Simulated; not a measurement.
# Dy4Ge4Sn2, r2SCAN: a self-consistent calculation at fixed positions

Program: an electronic-structure code (development build), plane waves with its own PAW datasets. The cell is a known structure type with other elements put in, then strained and with its atoms displaced. It was generated, and needn't be a real material.

## Input

Lengths are in Å, energies in eV and positions fractional. Keys for the starting density, mixing and convergence are left out.

```yaml
crystal:
  lattice:
    - [7.155631, -0.002368, -0.02509]
    - [-0.002368, 7.202165, 0.01778]
    - [-0.015339, 0.010869, 4.423353]
  atoms:
    - { symbol: Dy, position: [0.18157, 0.681816, 0.47834] }
    - { symbol: Dy, position: [0.333367, 0.166978, 0.503826] }
    - { symbol: Dy, position: [0.829496, 0.325809, 0.500665] }
    - { symbol: Dy, position: [0.670664, 0.819642, 0.515986] }
    - { symbol: Ge, position: [0.629962, 0.126553, 0.973371] }
    - { symbol: Ge, position: [0.877998, 0.620999, 0.005633] }
    - { symbol: Ge, position: [0.377903, 0.877643, 0.989521] }
    - { symbol: Ge, position: [0.117362, 0.380955, 0.992798] }
    - { symbol: Sn, position: [0.99744, 0.998691, 0.017137] }
    - { symbol: Sn, position: [0.501577, 0.500495, 0.983506] }
kpoints:
  mp_grid: { grid: [3, 3, 4], shift: [0.0, 0.5, 0.5] }
magnetization:
  spin_polarized: false
scf:
  occupations: { method: fermi_dirac }
  lower_state_search: standard
hamiltonian:
  pseudopotentials: { kind: paw }
  xc: r2scan
basis:
  ecutwfc: 500
```

## Result

- Free energy: -71750.2615 eV per cell, -7175.0262 eV per atom (its zero depends on the PAW datasets)
- Energy extrapolated to zero smearing: -71749.6594 eV per cell
- Valence electrons: 164
- k-points at the start of the run: 18
- Spin: not polarised

Electrons near each atom are the smooth valence density's integral over a sphere (radii in Å: Dy 1.40, Ge 1.40, Sn 1.40). The spheres may overlap, only waves up to 11 Å⁻¹ are summed, and the values aren't ionic charges.

| Atom | Electrons |
|---|---|
| Dy 1 | 17.89 |
| Dy 2 | 17.88 |
| Dy 3 | 17.89 |
| Dy 4 | 17.89 |
| Ge 5 | 13.13 |
| Ge 6 | 13.15 |
| Ge 7 | 13.14 |
| Ge 8 | 13.12 |
| Sn 9 | 12.25 |
| Sn 10 | 12.25 |

Long-wave Fourier components of the smooth valence density, as its integral over the cell times exp(-iG·r), in electrons:

| h k l | d, Å | Re | Im |
|---|---|---|---|
| 0 1 0 | 7.202 | 0.36 | 1.10 |
| 1 0 0 | 7.155 | -0.77 | 0.72 |
| 1 -1 0 | 5.078 | -18.2 | -0.37 |
| 1 1 0 | 5.074 | -14.5 | -2.25 |
| 0 0 1 | 4.423 | 4.72 | 2.67 |
| 0 1 1 | 3.777 | 0.98 | 0.68 |
| 1 0 -1 | 3.774 | 5.01 | 6.38 |
| 0 1 -1 | 3.761 | -3.51 | -1.85 |
| 1 0 1 | 3.751 | -1.14 | -4.41 |
| 0 2 0 | 3.601 | -13.4 | -0.44 |
| 2 0 0 | 3.578 | -11.7 | 1.73 |
| 1 -1 -1 | 3.349 | 9.88 | 0.47 |
| 1 1 -1 | 3.337 | 7.32 | 4.62 |
| 1 1 1 | 3.332 | 8.36 | -1.30 |

This state isn't known to be the ground state.
